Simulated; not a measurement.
# Pb2Ga4O8, a composed functional: a self-consistent calculation at fixed positions

Program: an electronic-structure code (development build), plane waves with its own PAW datasets. The cell is strained, with displaced atoms. It was generated, and needn't be a real material.

## Input

Lengths are in Å, energies in eV and positions fractional. Keys for the starting density, mixing and convergence are left out.

```yaml
crystal:
  lattice:
    - [-8.562186, 0.008132, -0.039072]
    - [0.023785, -0.007377, 5.226536]
    - [0.007424, 4.687387, 2.606609]
  atoms:
    - { symbol: Pb, position: [0.729179, 0.973722, 0.054084] }
    - { symbol: Pb, position: [0.254058, 0.013757, 0.938739] }
    - { symbol: Ga, position: [0.973144, 0.279678, 0.361186] }
    - { symbol: Ga, position: [0.047647, 0.641506, 0.694117] }
    - { symbol: Ga, position: [0.56841, 0.284921, 0.328635] }
    - { symbol: Ga, position: [0.445875, 0.623793, 0.636759] }
    - { symbol: O, position: [0.943455, 0.695696, 0.333937] }
    - { symbol: O, position: [0.056719, 0.982119, 0.679721] }
    - { symbol: O, position: [0.558509, 0.612836, 0.346945] }
    - { symbol: O, position: [0.416261, 0.968986, 0.646048] }
    - { symbol: O, position: [0.983667, 0.323328, 0.996215] }
    - { symbol: O, position: [0.497545, 0.355584, 0.980458] }
    - { symbol: O, position: [0.741447, 0.11713, 0.380631] }
    - { symbol: O, position: [0.261971, 0.491263, 0.612305] }
kpoints:
  mp_grid: { grid: [2, 4, 4], shift: [0.0, 0.0, 0.0] }
magnetization:
  spin_polarized: false
scf:
  occupations: { method: fermi_dirac }
  lower_state_search: "off"
hamiltonian:
  pseudopotentials: { kind: paw }
  xc: { exchange: r2scan, correlation: pbesol }
basis:
  ecutwfc: 500
```

## Result

- Free energy: -43614.6808 eV per cell, -3115.3343 eV per atom (its zero depends on the PAW datasets)
- Energy extrapolated to zero smearing: -43614.6808 eV per cell
- Valence electrons: 128
- k-points at the start of the run: 20
- Spin: not polarised

Electrons near each atom are the smooth valence density's integral over a sphere (radii in Å: Pb 1.40, Ga 1.40, O 0.95). The spheres may overlap, only waves up to 11 Å⁻¹ are summed, and the values aren't ionic charges.

| Atom | Electrons |
|---|---|
| Pb 1 | 11.92 |
| Pb 2 | 11.97 |
| Ga 3 | 12.54 |
| Ga 4 | 13.17 |
| Ga 5 | 13.68 |
| Ga 6 | 13.82 |
| O 7 | 5.63 |
| O 8 | 5.86 |
| O 9 | 5.83 |
| O 10 | 5.74 |
| O 11 | 5.79 |
| O 12 | 5.85 |
| O 13 | 5.85 |
| O 14 | 5.80 |

Long-wave Fourier components of the smooth valence density, as the integral over the cell of the density times exp(-iG·r), in electrons:

| h k l | d, Å | Re | Im |
|---|---|---|---|
| 1 0 0 | 8.562 | -1.31 | -0.98 |
| 0 0 1 | 4.691 | -12.0 | 1.66 |
| 0 1 0 | 4.571 | -0.66 | -7.02 |
| 0 1 1 | 4.560 | -3.48 | -7.76 |
| 2 0 0 | 4.281 | 28.5 | -3.19 |
| 1 0 1 | 4.117 | 31.9 | 3.85 |
| 1 0 -1 | 4.111 | -30.0 | -1.40 |
| 1 -1 0 | 4.048 | -6.68 | 4.73 |
| 1 -1 -1 | 4.037 | 1.65 | -7.50 |
| 1 1 0 | 4.018 | 12.7 | 6.03 |
| 1 1 1 | 4.013 | -8.95 | -3.36 |
| 2 0 1 | 3.165 | -25.8 | -1.95 |
| 2 0 -1 | 3.159 | -15.0 | -2.40 |
| 2 -1 0 | 3.139 | -25.7 | 1.13 |

This state isn't known to be the ground state.
